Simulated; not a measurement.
# Ce2O6NH3, PBE: a self-consistent calculation at fixed positions

Program: an electronic-structure code (development build), plane waves with its own PAW datasets. The cell is a known structure type with other elements put in, at an estimated volume. It was generated, and needn't be a real material.

## Input

Lengths are in Å, energies in eV and positions fractional. Keys for the starting density, mixing and convergence are left out.

```yaml
crystal:
  lattice:
    - [3.41166, 5.909168, 0.0]
    - [-3.41166, 5.909168, 0.0]
    - [0.0, 0.0, 3.756783]
  atoms:
    - { symbol: Ce, position: [0.3333, 0.3334, 0.0] }
    - { symbol: Ce, position: [0.6667, 0.6666, 0.0] }
    - { symbol: O, position: [0.1796, 0.0, 0.0] }
    - { symbol: O, position: [0.0, 0.8204, 0.0] }
    - { symbol: O, position: [0.8204, 0.1796, 0.0] }
    - { symbol: "N", position: [0.0, 0.0, 0.0] }
    - { symbol: O, position: [0.4486, 0.5514, 0.5] }
    - { symbol: O, position: [0.5514, 0.0, 0.5] }
    - { symbol: O, position: [0.0, 0.4486, 0.5] }
    - { symbol: H, position: [0.308161, 0.691839, 0.5] }
    - { symbol: H, position: [0.691839, 0.0, 0.5] }
    - { symbol: H, position: [0.0, 0.308161, 0.5] }
kpoints:
  mp_grid: { grid: [3, 3, 5], shift: [0.0, 0.0, 0.5] }
magnetization:
  spin_polarized: false
scf:
  occupations: { method: fermi_dirac }
  lower_state_search: "off"
hamiltonian:
  pseudopotentials: { kind: paw }
  xc: pbe
basis:
  ecutwfc: 420
```

## Result

- Free energy: -16988.4531 eV per cell, -1415.7044 eV per atom (its zero depends on the PAW datasets)
- Energy extrapolated to zero smearing: -16988.0965 eV per cell
- Valence electrons: 68
- k-points at the start of the run: 12
- Spin: not polarised

Electrons near each atom are the smooth valence density's integral over a sphere (radii in Å: Ce 1.40, O 0.95, N 1.02, H 0.66). The spheres may overlap, only waves up to 11 Å⁻¹ are summed, and the values aren't ionic charges.

| Atom | Electrons |
|---|---|
| Ce 1 | 9.25 |
| Ce 2 | 9.25 |
| O 3 | 6.07 |
| O 4 | 6.07 |
| O 5 | 6.07 |
| N 6 | 7.13 |
| O 7 | 5.80 |
| O 8 | 5.80 |
| O 9 | 5.80 |
| H 10 | 1.09 |
| H 11 | 1.09 |
| H 12 | 1.09 |

Long-wave Fourier components of the smooth valence density, as its integral over the cell times exp(-iG·r), in electrons:

| h k l | d, Å | Re | Im |
|---|---|---|---|
| 0 1 0 | 5.909 | 0.74 | 0.00 |
| 1 0 0 | 5.909 | 0.75 | 0.00 |
| 1 1 0 | 5.909 | 0.75 | 0.00 |
| 0 0 1 | 3.757 | 13.9 | 0.00 |
| 1 2 0 | 3.412 | 9.37 | 2.54 |
| 1 -1 0 | 3.412 | 9.37 | 2.54 |
| 2 1 0 | 3.412 | 9.37 | -2.54 |
| 0 1 1 | 3.170 | 10.6 | 0.00 |
| 0 1 -1 | 3.170 | 10.6 | 0.00 |
| 1 0 1 | 3.170 | 10.7 | 0.00 |
| 1 0 -1 | 3.170 | 10.7 | 0.00 |
| 1 1 1 | 3.170 | 10.7 | 0.00 |
| 1 1 -1 | 3.170 | 10.7 | 0.00 |
| 0 2 0 | 2.955 | 8.47 | 0.00 |

This state isn't known to be the ground state.
